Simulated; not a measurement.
# O8B2K3Na, r2SCAN: a self-consistent calculation at fixed positions

Program: an electronic-structure code (development build), plane waves with its own PAW datasets. The cell is a known structure type with other elements put in, at an estimated volume. It was generated, and needn't be a real material.

## Input

Lengths are in Å, energies in eV and positions fractional. Keys for the starting density, mixing and convergence are left out.

```yaml
crystal:
  lattice:
    - [5.695349, 0.0, 0.0]
    - [-2.847674, 4.93232, 0.0]
    - [0.0, 0.0, 7.314119]
  atoms:
    - { symbol: O, position: [0.1812, 0.8188, 0.3025] }
    - { symbol: O, position: [0.1812, 0.3624, 0.3025] }
    - { symbol: O, position: [0.6376, 0.8188, 0.3025] }
    - { symbol: O, position: [0.8188, 0.1812, 0.6975] }
    - { symbol: O, position: [0.3624, 0.1812, 0.6975] }
    - { symbol: O, position: [0.8188, 0.6376, 0.6975] }
    - { symbol: O, position: [0.33333, 0.66667, 0.0114] }
    - { symbol: O, position: [0.66667, 0.33333, 0.9886] }
    - { symbol: B, position: [0.33333, 0.66667, 0.22657] }
    - { symbol: B, position: [0.66667, 0.33333, 0.77343] }
    - { symbol: K, position: [0.33333, 0.66667, 0.66767] }
    - { symbol: K, position: [0.66667, 0.33333, 0.33233] }
    - { symbol: Na, position: [0.0, 0.0, 0.5] }
    - { symbol: K, position: [0.0, 0.0, 0.0] }
kpoints:
  mp_grid: { grid: [4, 4, 3], shift: [0.0, 0.0, 0.0] }
magnetization:
  spin_polarized: false
scf:
  occupations: { method: cold, width: 0.1085 }
  lower_state_search: "off"
hamiltonian:
  pseudopotentials: { kind: paw }
  xc: r2scan
basis:
  ecutwfc: 500
```

## Result

- Free energy: -10972.1660 eV per cell, -783.7261 eV per atom (its zero depends on the PAW datasets)
- Energy extrapolated to zero smearing: -10972.1627 eV per cell
- Valence electrons: 90
- k-points at the start of the run: 9
- Spin: not polarised

Electrons near each atom are the smooth valence density's integral over a sphere (radii in Å: O 0.95, B 1.15, K 1.40, Na 1.40). The spheres may overlap, only waves up to 11 Å⁻¹ are summed, and the values aren't ionic charges.

| Atom | Electrons |
|---|---|
| O 1 | 5.52 |
| O 2 | 5.52 |
| O 3 | 5.52 |
| O 4 | 5.52 |
| O 5 | 5.52 |
| O 6 | 5.52 |
| O 7 | 5.47 |
| O 8 | 5.47 |
| B 9 | 3.75 |
| B 10 | 3.75 |
| K 11 | 7.87 |
| K 12 | 7.87 |
| Na 13 | 8.53 |
| K 14 | 7.83 |

Long-wave Fourier components of the smooth valence density, as its integral over the cell times exp(-iG·r), in electrons:

| h k l | d, Å | Re | Im |
|---|---|---|---|
| 0 0 1 | 7.314 | -7.28 | 0.00 |
| 0 1 0 | 4.932 | 2.48 | 0.00 |
| 1 0 0 | 4.932 | 2.48 | 0.00 |
| 1 -1 0 | 4.932 | 2.48 | 0.00 |
| 0 1 1 | 4.089 | 0.24 | 0.00 |
| 0 1 -1 | 4.089 | -8.26 | 0.00 |
| 1 0 1 | 4.089 | -8.26 | 0.00 |
| 1 0 -1 | 4.089 | 0.24 | 0.00 |
| 1 -1 1 | 4.089 | 0.24 | 0.00 |
| 1 -1 -1 | 4.089 | -8.26 | 0.00 |
| 0 0 2 | 3.657 | -9.50 | 0.00 |
| 0 1 2 | 2.938 | 12.8 | 0.00 |
| 0 1 -2 | 2.938 | 6.17 | 0.00 |
| 1 0 2 | 2.938 | 6.17 | 0.00 |

This state isn't known to be the ground state.
